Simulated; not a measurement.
# Cl11Mo4, r2SCAN: a self-consistent calculation at fixed positions

Program: an electronic-structure code (development build), plane waves with its own PAW datasets. The cell is a crystal's, with a point defect. It was generated, and needn't be a real material.

## Input

Lengths are in Å, energies in eV and positions fractional. Keys for the starting density, mixing and convergence are left out.

```yaml
crystal:
  lattice:
    - [3.065526, 4.947761, -0.011866]
    - [3.095475, -4.966421, -0.013698]
    - [0.259119, -0.002857, -12.111702]
  atoms:
    - { symbol: Cl, position: [0.344446, 0.022561, 0.878865] }
    - { symbol: Cl, position: [0.02684, 0.361708, 0.382504] }
    - { symbol: Cl, position: [0.662116, 0.016834, 0.114758] }
    - { symbol: Mo, position: [0.031941, 0.983226, 0.739635] }
    - { symbol: Mo, position: [0.968185, 0.033934, 0.255631] }
    - { symbol: Cl, position: [0.710149, 0.046354, 0.626367] }
    - { symbol: Cl, position: [0.995852, 0.313747, 0.864386] }
    - { symbol: Cl, position: [0.294438, 0.956968, 0.376537] }
    - { symbol: Cl, position: [0.030081, 0.685688, 0.127762] }
    - { symbol: Mo, position: [0.316257, 0.692033, 0.753393] }
    - { symbol: Mo, position: [0.695093, 0.310909, 0.251761] }
    - { symbol: Cl, position: [0.353857, 0.352307, 0.630792] }
    - { symbol: Cl, position: [0.632725, 0.645899, 0.867303] }
    - { symbol: Cl, position: [0.654104, 0.642273, 0.358532] }
    - { symbol: Cl, position: [0.339657, 0.338307, 0.133331] }
kpoints:
  mp_grid: { grid: [4, 4, 2], shift: [0.0, 0.5, 0.5] }
magnetization:
  spin_polarized: false
scf:
  occupations: { method: fermi_dirac }
  lower_state_search: "off"
hamiltonian:
  pseudopotentials: { kind: paw }
  xc: r2scan
basis:
  ecutwfc: 500
```

## Result

- Free energy: -31800.3724 eV per cell, -2120.0248 eV per atom (its zero depends on the PAW datasets)
- Energy extrapolated to zero smearing: -31800.1807 eV per cell
- Valence electrons: 133
- k-points at the start of the run: 16
- Spin: not polarised

Electrons near each atom are the smooth valence density's integral over a sphere (radii in Å: Cl 1.28, Mo 1.40). The spheres may overlap, only waves up to 11 Å⁻¹ are summed, and the values aren't ionic charges.

| Atom | Electrons |
|---|---|
| Cl 1 | 6.25 |
| Cl 2 | 6.26 |
| Cl 3 | 6.27 |
| Mo 4 | 12.31 |
| Mo 5 | 12.38 |
| Cl 6 | 6.20 |
| Cl 7 | 6.20 |
| Cl 8 | 6.18 |
| Cl 9 | 6.17 |
| Mo 10 | 12.31 |
| Mo 11 | 12.42 |
| Cl 12 | 6.22 |
| Cl 13 | 6.21 |
| Cl 14 | 6.27 |
| Cl 15 | 6.21 |

Long-wave Fourier components of the smooth valence density, as its integral over the cell times exp(-iG·r), in electrons:

| h k l | d, Å | Re | Im |
|---|---|---|---|
| 0 0 1 | 12.111 | 3.55 | -4.37 |
| 0 0 2 | 6.055 | -48.9 | 5.88 |
| 0 1 0 | 5.246 | 14.4 | -7.30 |
| 1 0 0 | 5.218 | 7.77 | -1.82 |
| 1 -1 0 | 4.957 | 6.69 | 5.99 |
| 0 1 1 | 4.853 | -17.4 | 5.58 |
| 1 0 1 | 4.830 | 21.4 | -5.02 |
| 0 1 -1 | 4.776 | 15.8 | 0.03 |
| 1 0 -1 | 4.755 | -21.6 | 4.47 |
| 1 -1 -1 | 4.588 | 8.81 | -5.96 |
| 1 -1 1 | 4.587 | -14.0 | 0.69 |
| 0 0 3 | 4.037 | -1.00 | -4.01 |
| 0 1 2 | 4.009 | -15.0 | -3.57 |
| 1 0 2 | 3.995 | -9.44 | 2.63 |

This state isn't known to be the ground state.
